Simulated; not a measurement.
# GeSe, PBE: a self-consistent calculation at fixed positions

Program: an electronic-structure code (development build), plane waves with its own PAW datasets. The cell is a known structure type with other elements put in, at an estimated volume. It was generated, and needn't be a real material.

## Input

Lengths are in Å, energies in eV and positions fractional. Keys for the starting density, mixing and convergence are left out.

```yaml
crystal:
  lattice:
    - [0.0, 2.779867, 2.779867]
    - [2.779867, 0.0, 2.779867]
    - [2.779867, 2.779867, 0.0]
  atoms:
    - { symbol: Ge, position: [0.0, 0.0, 0.0] }
    - { symbol: Se, position: [0.5, 0.5, 0.5] }
kpoints:
  mp_grid: { grid: [6, 6, 6], shift: [0.0, 0.0, 0.0] }
magnetization:
  spin_polarized: false
scf:
  occupations: { method: fermi_dirac }
  lower_state_search: "off"
hamiltonian:
  pseudopotentials: { kind: paw }
  xc: pbe
basis:
  ecutwfc: 420
```

## Result

- Free energy: -9764.4737 eV per cell, -4882.2369 eV per atom (its zero depends on the PAW datasets)
- Energy extrapolated to zero smearing: -9764.4712 eV per cell
- Valence electrons: 30
- k-points at the start of the run: 16
- Spin: not polarised

Electrons near each atom are the smooth valence density's integral over a sphere (radii in Å: Ge 1.40, Se 1.40). The spheres may overlap, only waves up to 11 Å⁻¹ are summed, and the values aren't ionic charges.

| Atom | Electrons |
|---|---|
| Ge 1 | 12.53 |
| Se 2 | 14.95 |

Long-wave Fourier components of the smooth valence density, as its integral over the cell times exp(-iG·r), in electrons:

| h k l | d, Å | Re | Im |
|---|---|---|---|
| 0 0 1 | 3.210 | -1.40 | 0.00 |
| 0 1 0 | 3.210 | -1.40 | 0.00 |
| 1 0 0 | 3.210 | -1.40 | 0.00 |
| 1 1 1 | 3.210 | -1.40 | 0.00 |
| 0 1 1 | 2.780 | 19.5 | 0.00 |
| 1 0 1 | 2.780 | 19.5 | 0.00 |
| 1 1 0 | 2.780 | 19.5 | 0.00 |
| 0 1 -1 | 1.966 | 14.8 | 0.00 |
| 1 0 -1 | 1.966 | 14.8 | 0.00 |
| 1 1 2 | 1.966 | 14.8 | 0.00 |
| 1 -1 0 | 1.966 | 14.8 | 0.00 |
| 1 2 1 | 1.966 | 14.8 | 0.00 |
| 2 1 1 | 1.966 | 14.8 | 0.00 |
| 0 1 2 | 1.676 | -0.12 | 0.00 |

This state isn't known to be the ground state.
